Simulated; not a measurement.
# Ho2Cs2S6Zn2, PBE: a self-consistent calculation at fixed positions

Program: an electronic-structure code (development build), plane waves with its own PAW datasets. The cell is disordered. It was generated, and needn't be a real material.

## Input

Lengths are in Å, energies in eV and positions fractional. Keys for the starting density, mixing and convergence are left out.

```yaml
crystal:
  lattice:
    - [7.753796, 1.253332, -0.905555]
    - [0.675244, 7.065175, -0.782205]
    - [-1.086838, 0.497922, 6.891824]
  atoms:
    - { symbol: Ho, position: [0.339409, 0.889835, 0.591745] }
    - { symbol: Ho, position: [0.895987, 0.19496, 0.715353] }
    - { symbol: Cs, position: [0.192149, 0.74412, 0.040031] }
    - { symbol: Cs, position: [0.723067, 0.791707, 0.310754] }
    - { symbol: S, position: [0.871727, 0.123242, 0.132657] }
    - { symbol: S, position: [0.207552, 0.268497, 0.058351] }
    - { symbol: S, position: [0.597136, 0.341729, 0.931274] }
    - { symbol: S, position: [0.086713, 0.255125, 0.378154] }
    - { symbol: S, position: [0.063212, 0.504397, 0.635798] }
    - { symbol: S, position: [0.761997, 0.613497, 0.849576] }
    - { symbol: Zn, position: [0.315041, 0.464078, 0.460515] }
    - { symbol: Zn, position: [0.609624, 0.352867, 0.320783] }
kpoints:
  mp_grid: { grid: [3, 3, 3], shift: [0.0, 0.0, 0.5] }
magnetization:
  spin_polarized: false
scf:
  occupations: { method: fermi_dirac }
  lower_state_search: "off"
hamiltonian:
  pseudopotentials: { kind: paw }
  xc: pbe
basis:
  ecutwfc: 420
```

## Result

- Free energy: -46027.8671 eV per cell, -3835.6556 eV per atom (its zero depends on the PAW datasets)
- Energy extrapolated to zero smearing: -46027.0611 eV per cell
- Valence electrons: 120
- k-points at the start of the run: 14
- Spin: not polarised

Electrons near each atom are the smooth valence density's integral over a sphere (radii in Å: Ho 1.40, Cs 1.40, S 1.32, Zn 1.40). The spheres may overlap, only waves up to 11 Å⁻¹ are summed, and the values aren't ionic charges.

| Atom | Electrons |
|---|---|
| Ho 1 | 18.83 |
| Ho 2 | 18.83 |
| Cs 3 | 6.70 |
| Cs 4 | 6.69 |
| S 5 | 5.18 |
| S 6 | 5.05 |
| S 7 | 5.04 |
| S 8 | 5.18 |
| S 9 | 5.16 |
| S 10 | 5.05 |
| Zn 11 | 11.04 |
| Zn 12 | 10.97 |

Long-wave Fourier components of the smooth valence density, as its integral over the cell times exp(-iG·r), in electrons:

| h k l | d, Å | Re | Im |
|---|---|---|---|
| 1 0 0 | 7.389 | 3.88 | -5.06 |
| 0 1 0 | 6.890 | -4.26 | -18.0 |
| 0 0 1 | 6.765 | -21.9 | 8.72 |
| 1 1 0 | 5.846 | 23.3 | -15.9 |
| 1 0 -1 | 5.755 | 8.34 | 1.29 |
| 1 1 -1 | 4.891 | -21.0 | 2.31 |
| 0 1 1 | 4.865 | 0.46 | 8.91 |
| 0 1 -1 | 4.790 | -0.52 | -11.6 |
| 1 -1 0 | 4.495 | -11.0 | 12.5 |
| 1 0 1 | 4.466 | 9.84 | 27.7 |
| 1 1 1 | 4.068 | 20.3 | 12.4 |
| 1 -1 -1 | 4.058 | 16.9 | 11.0 |
| 2 0 0 | 3.695 | -15.9 | 15.5 |
| 2 1 0 | 3.674 | -1.83 | 4.07 |

This state isn't known to be the ground state.
